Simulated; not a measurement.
# Tb2Ge2Se8K2, PBE +U: a self-consistent calculation at fixed positions

Program: an electronic-structure code (development build), plane waves with its own PAW datasets. The cell is a known structure type with other elements put in, at an estimated volume. It was generated, and needn't be a real material.

## Input

Lengths are in Å, energies in eV and positions fractional. Keys for the starting density, mixing and convergence are left out.

```yaml
crystal:
  lattice:
    - [6.630629, 0.0, 0.0]
    - [0.0, 6.808921, 0.0]
    - [-2.729214, 0.0, 8.403643]
  atoms:
    - { symbol: Tb, position: [0.22959, 0.13737, 0.55137] }
    - { symbol: Tb, position: [0.77041, 0.63737, 0.44863] }
    - { symbol: Ge, position: [0.2207, 0.6024, 0.32269] }
    - { symbol: Ge, position: [0.7793, 0.1024, 0.67731] }
    - { symbol: Se, position: [0.0145, 0.872, 0.2949] }
    - { symbol: Se, position: [0.9855, 0.372, 0.7051] }
    - { symbol: Se, position: [0.0279, 0.8633, 0.7226] }
    - { symbol: Se, position: [0.9721, 0.3633, 0.2774] }
    - { symbol: Se, position: [0.5793, 0.101, 0.8377] }
    - { symbol: Se, position: [0.4207, 0.601, 0.1623] }
    - { symbol: Se, position: [0.5685, 0.0412, 0.4259] }
    - { symbol: Se, position: [0.4315, 0.5412, 0.5741] }
    - { symbol: K, position: [0.2665, 0.117, 0.0638] }
    - { symbol: K, position: [0.7335, 0.617, 0.9362] }
kpoints:
  mp_grid: { grid: [3, 3, 2], shift: [0.0, 0.5, 0.5] }
magnetization:
  spin_polarized: false
scf:
  occupations: { method: fermi_dirac }
hamiltonian:
  pseudopotentials: { kind: paw }
  xc: pbe
  hubbard:
    projectors: all-electron-ortho-atomic
    sites: [{ species: Tb, l: f, u_eff: 5.0 }]
basis:
  ecutwfc: 420
```

## Result

- Free energy: -75306.8905 eV per cell, -5379.0636 eV per atom (its zero depends on the PAW datasets)
- Energy extrapolated to zero smearing: -75306.8762 eV per cell
- Valence electrons: 212
- k-points at the start of the run: 6
- Spin: not polarised

Electrons near each atom are the smooth valence density's integral over a sphere (radii in Å: Tb 1.40, Ge 1.40, Se 1.40, K 1.40). The spheres may overlap, only waves up to 11 Å⁻¹ are summed, and the values aren't ionic charges.

| Atom | Electrons |
|---|---|
| Tb 1 | 16.70 |
| Tb 2 | 16.70 |
| Ge 3 | 13.60 |
| Ge 4 | 13.60 |
| Se 5 | 15.21 |
| Se 6 | 15.21 |
| Se 7 | 15.19 |
| Se 8 | 15.19 |
| Se 9 | 15.20 |
| Se 10 | 15.20 |
| Se 11 | 15.19 |
| Se 12 | 15.19 |
| K 13 | 7.82 |
| K 14 | 7.82 |

Eigenvalues of the Hubbard occupation matrices (for one spin):

- Tb 1 4f: 0.02 0.02 0.07 1.00 1.00 1.00 1.00
- Tb 2 4f: 0.02 0.02 0.07 1.00 1.00 1.00 1.00

Long-wave Fourier components of the smooth valence density, as its integral over the cell times exp(-iG·r), in electrons:

| h k l | d, Å | Re | Im |
|---|---|---|---|
| 0 0 1 | 8.404 | -54.6 | 0.00 |
| 1 0 0 | 6.306 | 12.8 | 0.00 |
| 1 0 -1 | 6.014 | 11.4 | 0.00 |
| 0 1 1 | 5.290 | 26.2 | 26.1 |
| 0 1 -1 | 5.290 | -26.2 | -26.1 |
| 1 1 0 | 4.627 | -1.79 | 5.69 |
| 1 -1 0 | 4.627 | 1.79 | 5.69 |
| 1 1 -1 | 4.508 | 13.9 | -0.06 |
| 1 -1 -1 | 4.508 | -13.9 | -0.06 |
| 1 0 1 | 4.430 | -28.8 | 0.00 |
| 0 0 2 | 4.202 | -24.9 | 0.00 |
| 1 0 -2 | 4.136 | -21.5 | 0.00 |
| 1 1 1 | 3.713 | 0.30 | -4.22 |
| 1 -1 1 | 3.713 | -0.30 | -4.22 |

This state isn't known to be the ground state.
